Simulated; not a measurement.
# Li2Cl8Pr2, r2SCAN: a self-consistent calculation at fixed positions

Program: an electronic-structure code (development build), plane waves with its own PAW datasets. The cell is a known structure type with other elements put in, at an estimated volume. It was generated, and needn't be a real material.

## Input

Lengths are in Å, energies in eV and positions fractional. Keys for the starting density, mixing and convergence are left out.

```yaml
crystal:
  lattice:
    - [0.0, 6.441101, 0.0]
    - [6.441101, 0.0, 0.0]
    - [3.22055, 3.22055, -6.559199]
  atoms:
    - { symbol: Li, position: [0.375, 0.125, 0.75] }
    - { symbol: Li, position: [0.625, 0.875, 0.25] }
    - { symbol: Cl, position: [0.8758, 0.6733, 0.0894] }
    - { symbol: Cl, position: [0.1733, 0.0348, 0.5894] }
    - { symbol: Cl, position: [0.5348, 0.2373, 0.0894] }
    - { symbol: Cl, position: [0.7373, 0.3758, 0.5894] }
    - { symbol: Cl, position: [0.1242, 0.3267, 0.9106] }
    - { symbol: Cl, position: [0.8267, 0.9652, 0.4106] }
    - { symbol: Cl, position: [0.4652, 0.7627, 0.9106] }
    - { symbol: Cl, position: [0.2627, 0.6242, 0.4106] }
    - { symbol: Pr, position: [0.875, 0.625, 0.75] }
    - { symbol: Pr, position: [0.125, 0.375, 0.25] }
kpoints:
  mp_grid: { grid: [3, 3, 3], shift: [0.0, 0.0, 0.5] }
magnetization:
  spin_polarized: false
scf:
  occupations: { method: fermi_dirac, width: 0.0179 }
  lower_state_search: standard
hamiltonian:
  pseudopotentials: { kind: paw }
  xc: r2scan
basis:
  ecutwfc: 500
```

## Result

- Free energy: -23001.5077 eV per cell, -1916.7923 eV per atom (its zero depends on the PAW datasets)
- Energy extrapolated to zero smearing: -23001.4857 eV per cell
- Valence electrons: 88
- k-points at the start of the run: 6
- Spin: not polarised

Electrons near each atom are the smooth valence density's integral over a sphere (radii in Å: Li 1.40, Cl 1.28, Pr 1.40). The spheres may overlap, only waves up to 11 Å⁻¹ are summed, and the values aren't ionic charges.

| Atom | Electrons |
|---|---|
| Li 1 | 2.82 |
| Li 2 | 2.82 |
| Cl 3 | 6.30 |
| Cl 4 | 6.30 |
| Cl 5 | 6.30 |
| Cl 6 | 6.30 |
| Cl 7 | 6.30 |
| Cl 8 | 6.30 |
| Cl 9 | 6.30 |
| Cl 10 | 6.30 |
| Pr 11 | 10.31 |
| Pr 12 | 10.31 |

Long-wave Fourier components of the smooth valence density, as its integral over the cell times exp(-iG·r), in electrons:

| h k l | d, Å | Re | Im |
|---|---|---|---|
| 0 1 0 | 5.782 | -11.8 | 0.00 |
| 0 1 1 | 5.782 | -11.8 | 0.00 |
| 1 0 0 | 5.782 | 11.8 | 0.00 |
| 1 0 1 | 5.782 | -11.8 | 0.00 |
| 1 1 0 | 3.741 | -16.5 | 0.00 |
| 1 1 2 | 3.741 | 16.5 | 0.00 |
| 1 -1 -1 | 3.741 | -16.5 | 0.00 |
| 1 -1 1 | 3.741 | 16.5 | 0.00 |
| 1 0 -1 | 3.618 | -1.67 | 0.00 |
| 0 1 -1 | 3.618 | -1.67 | 0.00 |
| 0 1 2 | 3.618 | -1.67 | 0.00 |
| 1 0 2 | 3.618 | 1.67 | 0.00 |
| 0 0 2 | 3.280 | -2.56 | 0.00 |
| 0 2 1 | 3.221 | -6.73 | 0.00 |

This state isn't known to be the ground state.
